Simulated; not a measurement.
# Fe2Se4, a composed functional: a self-consistent calculation at fixed positions

Program: an electronic-structure code (development build), plane waves with its own PAW datasets. The cell is strained, with displaced atoms. It was generated, and needn't be a real material.

## Input

Lengths are in Å, energies in eV and positions fractional. Keys for the starting density, mixing and convergence are left out.

```yaml
crystal:
  lattice:
    - [4.705282, 0.01872, -0.020525]
    - [0.022583, 5.685401, 0.011375]
    - [-0.015341, 0.007047, 3.576176]
  atoms:
    - { symbol: Fe, position: [0.989791, 0.991783, 0.996332], spin: 4.0 }
    - { symbol: Fe, position: [0.530721, 0.47483, 0.473876], spin: 4.0 }
    - { symbol: Se, position: [0.214262, 0.346227, 0.983281], spin: 0.0 }
    - { symbol: Se, position: [0.768819, 0.628416, 0.971969], spin: 0.0 }
    - { symbol: Se, position: [0.725286, 0.140935, 0.498902], spin: 0.0 }
    - { symbol: Se, position: [0.273312, 0.812944, 0.490199], spin: 0.0 }
kpoints:
  mp_grid: { grid: [4, 3, 5], shift: [0, 0, 0] }
magnetization:
  spin_polarized: true
scf:
  occupations: { method: fermi_dirac }
hamiltonian:
  pseudopotentials: { kind: paw }
  xc:
    exchange: pbe
    correlation: pbe
    exx: { coeff: 0.351, omega: 0.154 }
basis:
  ecutwfc: 420
```

## Result

- Free energy: -30841.4260 eV per cell, -5140.2377 eV per atom (its zero depends on the PAW datasets)
- Energy extrapolated to zero smearing: -30841.4259 eV per cell
- Valence electrons: 96
- k-points at the start of the run: 31
- Spin: collinear, with every site's spin moment under 0.01 μB

Electrons near each atom are the smooth valence density's integral over a sphere (radii in Å: Fe 1.40, Se 1.40). The spheres may overlap, only waves up to 11 Å⁻¹ are summed, and the values aren't ionic charges.

| Atom | Electrons |
|---|---|
| Fe 1 | 16.28 |
| Fe 2 | 16.69 |
| Se 3 | 15.22 |
| Se 4 | 15.30 |
| Se 5 | 15.39 |
| Se 6 | 15.18 |

Long-wave Fourier components of the smooth valence density, as its integral over the cell times exp(-iG·r), in electrons:

| h k l | d, Å | Re | Im |
|---|---|---|---|
| 0 1 0 | 5.685 | -3.22 | -0.87 |
| 1 0 0 | 4.705 | 0.74 | 3.75 |
| 1 1 0 | 3.639 | 22.8 | 0.99 |
| 1 -1 0 | 3.611 | 18.2 | -1.50 |
| 0 0 1 | 3.576 | -0.11 | 0.74 |
| 0 1 1 | 3.033 | -2.01 | -0.53 |
| 0 1 -1 | 3.022 | -1.63 | -0.25 |
| 1 0 -1 | 2.859 | 29.7 | -3.96 |
| 0 2 0 | 2.843 | 8.15 | 1.20 |
| 1 0 1 | 2.835 | 27.6 | 1.28 |
| 1 1 -1 | 2.556 | -31.4 | 1.51 |
| 1 -1 -1 | 2.553 | 31.0 | -0.11 |
| 1 1 1 | 2.545 | -30.8 | -7.08 |
| 1 -1 1 | 2.529 | 30.5 | 1.94 |

This state isn't known to be the ground state.
